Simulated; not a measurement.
# In2LiNb, PBE: a self-consistent calculation at fixed positions

Program: an electronic-structure code (development build), plane waves with its own PAW datasets. The cell is disordered. It was generated, and needn't be a real material.

## Input

Lengths are in Å, energies in eV and positions fractional. Keys for the starting density, mixing and convergence are left out.

```yaml
crystal:
  lattice:
    - [4.919157, -0.126484, -0.294386]
    - [-0.774176, 3.327953, 0.233551]
    - [-0.02616, -0.006594, 4.283989]
  atoms:
    - { symbol: In, position: [0.999563, 0.96786, 0.00066] }
    - { symbol: In, position: [0.625533, 0.395166, 0.738527] }
    - { symbol: Li, position: [0.559896, 0.003247, 0.253029] }
    - { symbol: Nb, position: [0.124382, 0.471605, 0.481881] }
kpoints:
  mp_grid: { grid: [4, 5, 4], shift: [0.0, 0.5, 0.0] }
magnetization:
  spin_polarized: false
scf:
  occupations: { method: fermi_dirac }
  lower_state_search: "off"
hamiltonian:
  pseudopotentials: { kind: paw }
  xc: pbe
basis:
  ecutwfc: 420
```

## Result

- Free energy: -15949.9849 eV per cell, -3987.4962 eV per atom (its zero depends on the PAW datasets)
- Energy extrapolated to zero smearing: -15949.9388 eV per cell
- Valence electrons: 42
- k-points at the start of the run: 42
- Spin: not polarised

Electrons near each atom are the smooth valence density's integral over a sphere (radii in Å: In 1.40, Li 1.40, Nb 1.40). The spheres may overlap, only waves up to 11 Å⁻¹ are summed, and the values aren't ionic charges.

| Atom | Electrons |
|---|---|
| In 1 | 11.92 |
| In 2 | 11.82 |
| Li 3 | 3.17 |
| Nb 4 | 11.45 |

Long-wave Fourier components of the smooth valence density, as its integral over the cell times exp(-iG·r), in electrons:

| h k l | d, Å | Re | Im |
|---|---|---|---|
| 1 0 0 | 4.761 | 7.82 | 1.18 |
| 0 0 1 | 4.269 | -0.32 | 6.29 |
| 0 1 0 | 3.307 | -3.84 | -4.78 |
| 1 0 -1 | 3.261 | 8.90 | 9.26 |
| 1 -1 0 | 3.106 | 2.80 | -2.86 |
| 1 0 1 | 3.102 | -2.08 | 0.21 |
| 0 1 1 | 2.684 | 16.8 | -3.78 |
| 1 -1 -1 | 2.617 | 2.09 | -8.25 |
| 0 1 -1 | 2.550 | 8.16 | 8.81 |
| 1 1 0 | 2.444 | 6.34 | 3.98 |
| 1 -1 1 | 2.418 | 15.8 | -2.31 |
| 2 0 0 | 2.381 | 7.15 | -11.9 |
| 2 -1 0 | 2.214 | 10.5 | 6.49 |
| 0 0 2 | 2.134 | 2.58 | 0.22 |

This state isn't known to be the ground state.
